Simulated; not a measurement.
# AuBe, PBEsol: a self-consistent calculation at fixed positions

Program: an electronic-structure code (development build), plane waves with its own PAW datasets. The cell is a known structure type with other elements put in, then strained and with its atoms displaced. It was generated, and needn't be a real material.

## Input

Lengths are in Å, energies in eV and positions fractional. Keys for the starting density, mixing and convergence are left out.

```yaml
crystal:
  lattice:
    - [2.892174, -0.010943, 0.048071]
    - [-0.010943, 2.916437, 0.06628]
    - [0.048071, 0.06628, 3.017121]
  atoms:
    - { symbol: Au, position: [0.45405, 0.549003, 0.507482] }
    - { symbol: Be, position: [0.016867, 0.049463, 0.868022] }
kpoints:
  mp_grid: { grid: [6, 6, 6], shift: [0.0, 0.0, 0.5] }
magnetization:
  spin_polarized: false
scf:
  occupations: { method: cold, width: 0.088 }
  lower_state_search: "off"
hamiltonian:
  pseudopotentials: { kind: paw }
  xc: pbesol
basis:
  ecutwfc: 420
```

## Result

- Free energy: -13097.4194 eV per cell, -6548.7097 eV per atom (its zero depends on the PAW datasets)
- Energy extrapolated to zero smearing: -13097.4192 eV per cell
- Valence electrons: 21
- k-points at the start of the run: 108
- Spin: not polarised

Electrons near each atom are the smooth valence density's integral over a sphere (radii in Å: Au 1.40, Be 1.31). The spheres may overlap, only waves up to 11 Å⁻¹ are summed, and the values aren't ionic charges.

| Atom | Electrons |
|---|---|
| Au 1 | 18.13 |
| Be 2 | 2.29 |

Long-wave Fourier components of the smooth valence density, as its integral over the cell times exp(-iG·r), in electrons:

| h k l | d, Å | Re | Im |
|---|---|---|---|
| 0 0 1 | 3.014 | -11.4 | 1.05 |
| 0 1 0 | 2.914 | -10.4 | 3.29 |
| 1 0 0 | 2.891 | -10.3 | -3.33 |
| 0 1 1 | 2.143 | 7.37 | -2.65 |
| 1 0 1 | 2.121 | 7.52 | 1.91 |
| 1 -1 0 | 2.061 | 6.12 | 4.13 |
| 1 0 -1 | 2.053 | 6.84 | 2.36 |
| 0 1 -1 | 2.050 | 7.00 | -1.91 |
| 1 1 0 | 2.044 | 7.26 | -0.17 |
| 1 1 1 | 1.736 | -5.38 | 0.34 |
| 1 -1 -1 | 1.708 | -4.20 | -3.10 |
| 1 -1 1 | 1.695 | -4.37 | -2.69 |
| 1 1 -1 | 1.650 | -4.84 | -0.06 |
| 0 0 2 | 1.507 | 3.73 | -0.41 |

This state isn't known to be the ground state.
